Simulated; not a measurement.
# Se4Tl2CoFe, a composed functional: a self-consistent calculation at fixed positions

Program: an electronic-structure code (development build), plane waves with its own PAW datasets. The cell is a crystal's, with a point defect. It was generated, and needn't be a real material.

## Input

Lengths are in Å, energies in eV and positions fractional. Keys for the starting density, mixing and convergence are left out.

```yaml
crystal:
  lattice:
    - [0.002307, 5.473192, -0.003532]
    - [5.962187, -2.734081, -0.000242]
    - [3.345359, 0.005443, -6.244713]
  atoms:
    - { symbol: Se, position: [0.532207, 0.072245, 0.716952] }
    - { symbol: Se, position: [0.469818, 0.931927, 0.293613] }
    - { symbol: Tl, position: [0.17014, 0.341365, 0.359493] }
    - { symbol: Tl, position: [0.816953, 0.640649, 0.633881] }
    - { symbol: Co, position: [0.262684, 0.0057, 0.992428] }
    - { symbol: Fe, position: [0.749009, 0.999715, 0.009489] }
    - { symbol: Se, position: [0.178232, 0.36512, 0.901024] }
    - { symbol: Se, position: [0.815222, 0.647779, 0.091482] }
kpoints:
  mp_grid: { grid: [4, 4, 3], shift: [0.5, 0.0, 0.5] }
magnetization:
  spin_polarized: false
scf:
  occupations: { method: fermi_dirac }
  lower_state_search: "off"
hamiltonian:
  pseudopotentials: { kind: paw }
  xc: { exchange: slater, correlation: lda }
basis:
  ecutwfc: 420
```

## Result

- Free energy: -53310.0821 eV per cell, -6663.7603 eV per atom (its zero depends on the PAW datasets)
- Energy extrapolated to zero smearing: -53309.9632 eV per cell
- Valence electrons: 123
- k-points at the start of the run: 24
- Spin: not polarised

Electrons near each atom are the smooth valence density's integral over a sphere (radii in Å: Se 1.40, Tl 1.40, Co 1.39, Fe 1.40). The spheres may overlap, only waves up to 11 Å⁻¹ are summed, and the values aren't ionic charges.

| Atom | Electrons |
|---|---|
| Se 1 | 15.05 |
| Se 2 | 14.98 |
| Tl 3 | 11.14 |
| Tl 4 | 11.15 |
| Co 5 | 16.84 |
| Fe 6 | 15.90 |
| Se 7 | 14.97 |
| Se 8 | 14.98 |

Long-wave Fourier components of the smooth valence density, as its integral over the cell times exp(-iG·r), in electrons:

| h k l | d, Å | Re | Im |
|---|---|---|---|
| 0 0 1 | 6.244 | 33.1 | 0.37 |
| 0 1 1 | 5.500 | 28.1 | -1.24 |
| 0 1 0 | 5.256 | 24.9 | -0.81 |
| 1 0 0 | 4.855 | -7.79 | -0.28 |
| 1 -1 0 | 4.854 | -5.97 | -0.66 |
| 1 0 1 | 4.319 | 5.81 | -1.28 |
| 1 -1 -1 | 4.313 | 2.38 | 0.42 |
| 0 1 2 | 3.509 | 27.7 | 2.72 |
| 1 -1 1 | 3.483 | 14.4 | -1.70 |
| 1 0 -1 | 3.480 | 9.68 | -0.68 |
| 0 1 -1 | 3.321 | 3.75 | 1.30 |
| 1 1 1 | 3.207 | -19.0 | 0.57 |
| 1 -2 -1 | 3.204 | -21.1 | -4.36 |
| 0 0 2 | 3.122 | 10.5 | 1.44 |

This state isn't known to be the ground state.
